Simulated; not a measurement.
# Hg4Se4Cl4Au4, r2SCAN: a self-consistent calculation at fixed positions

Program: an electronic-structure code (development build), plane waves with its own PAW datasets. The cell is a known structure type with other elements put in, then strained and with its atoms displaced. It was generated, and needn't be a real material.

## Input

Lengths are in Å, energies in eV and positions fractional. Keys for the starting density, mixing and convergence are left out.

```yaml
crystal:
  lattice:
    - [9.672742, -0.026533, 0.014887]
    - [-0.023765, 9.361813, -0.319901]
    - [0.006179, -0.148242, 4.174383]
  atoms:
    - { symbol: Hg, position: [0.251224, 0.701459, 0.463184] }
    - { symbol: Hg, position: [0.750214, 0.294167, 0.501177] }
    - { symbol: Se, position: [0.998176, 0.722797, 0.498606] }
    - { symbol: Se, position: [0.991221, 0.276105, 0.457256] }
    - { symbol: Se, position: [0.511812, 0.27184, 0.49682] }
    - { symbol: Se, position: [0.498903, 0.728028, 0.469902] }
    - { symbol: Hg, position: [0.494588, 0.497737, 0.480636] }
    - { symbol: Hg, position: [0.993985, 0.496536, 0.490545] }
    - { symbol: Cl, position: [0.268291, 0.05283, 0.004261] }
    - { symbol: Cl, position: [0.744166, 0.946535, 0.981251] }
    - { symbol: Cl, position: [0.237816, 0.476284, 0.991765] }
    - { symbol: Cl, position: [0.74895, 0.53139, 0.019739] }
    - { symbol: Au, position: [0.086013, 0.314609, 0.036882] }
    - { symbol: Au, position: [0.909961, 0.712586, 0.03965] }
    - { symbol: Au, position: [0.568924, 0.698483, 0.025361] }
    - { symbol: Au, position: [0.42764, 0.319588, 0.000626] }
kpoints:
  mp_grid: { grid: [2, 2, 4], shift: [0.0, 0.0, 0.0] }
magnetization:
  spin_polarized: false
scf:
  occupations: { method: fermi_dirac, width: 0.0379 }
  lower_state_search: "off"
hamiltonian:
  pseudopotentials: { kind: paw }
  xc: r2scan
basis:
  ecutwfc: 500
```

## Result

- Free energy: -134197.4500 eV per cell, -8387.3406 eV per atom (its zero depends on the PAW datasets)
- Energy extrapolated to zero smearing: -134197.4500 eV per cell
- Valence electrons: 248
- k-points at the start of the run: 12
- Spin: not polarised

Electrons near each atom are the smooth valence density's integral over a sphere (radii in Å: Hg 1.40, Se 1.40, Cl 1.28, Au 1.40). The spheres may overlap, only waves up to 11 Å⁻¹ are summed, and the values aren't ionic charges.

| Atom | Electrons |
|---|---|
| Hg 1 | 18.73 |
| Hg 2 | 18.83 |
| Se 3 | 16.31 |
| Se 4 | 16.68 |
| Se 5 | 16.14 |
| Se 6 | 16.64 |
| Hg 7 | 19.43 |
| Hg 8 | 19.57 |
| Cl 9 | 6.14 |
| Cl 10 | 6.16 |
| Cl 11 | 6.64 |
| Cl 12 | 6.50 |
| Au 13 | 18.66 |
| Au 14 | 18.42 |
| Au 15 | 18.61 |
| Au 16 | 18.32 |

Long-wave Fourier components of the smooth valence density, as its integral over the cell times exp(-iG·r), in electrons:

| h k l | d, Å | Re | Im |
|---|---|---|---|
| 1 0 0 | 9.673 | -2.52 | 2.19 |
| 0 1 0 | 9.345 | -82.4 | 1.23 |
| 1 -1 0 | 6.738 | 0.67 | 2.77 |
| 1 1 0 | 6.703 | -0.38 | 1.87 |
| 2 0 0 | 4.836 | 66.0 | 3.43 |
| 0 2 0 | 4.672 | -73.1 | 6.43 |
| 2 -1 0 | 4.304 | -36.6 | -0.19 |
| 2 1 0 | 4.286 | -45.5 | -0.07 |
| 1 -2 0 | 4.216 | 2.48 | -6.70 |
| 1 2 0 | 4.199 | -3.32 | -2.83 |
| 0 0 1 | 4.167 | -34.5 | -21.6 |
| 0 1 -1 | 3.908 | 21.6 | -6.04 |
| 1 0 1 | 3.831 | -4.27 | -5.62 |
| 1 0 -1 | 3.823 | -0.15 | 1.31 |

This state isn't known to be the ground state.
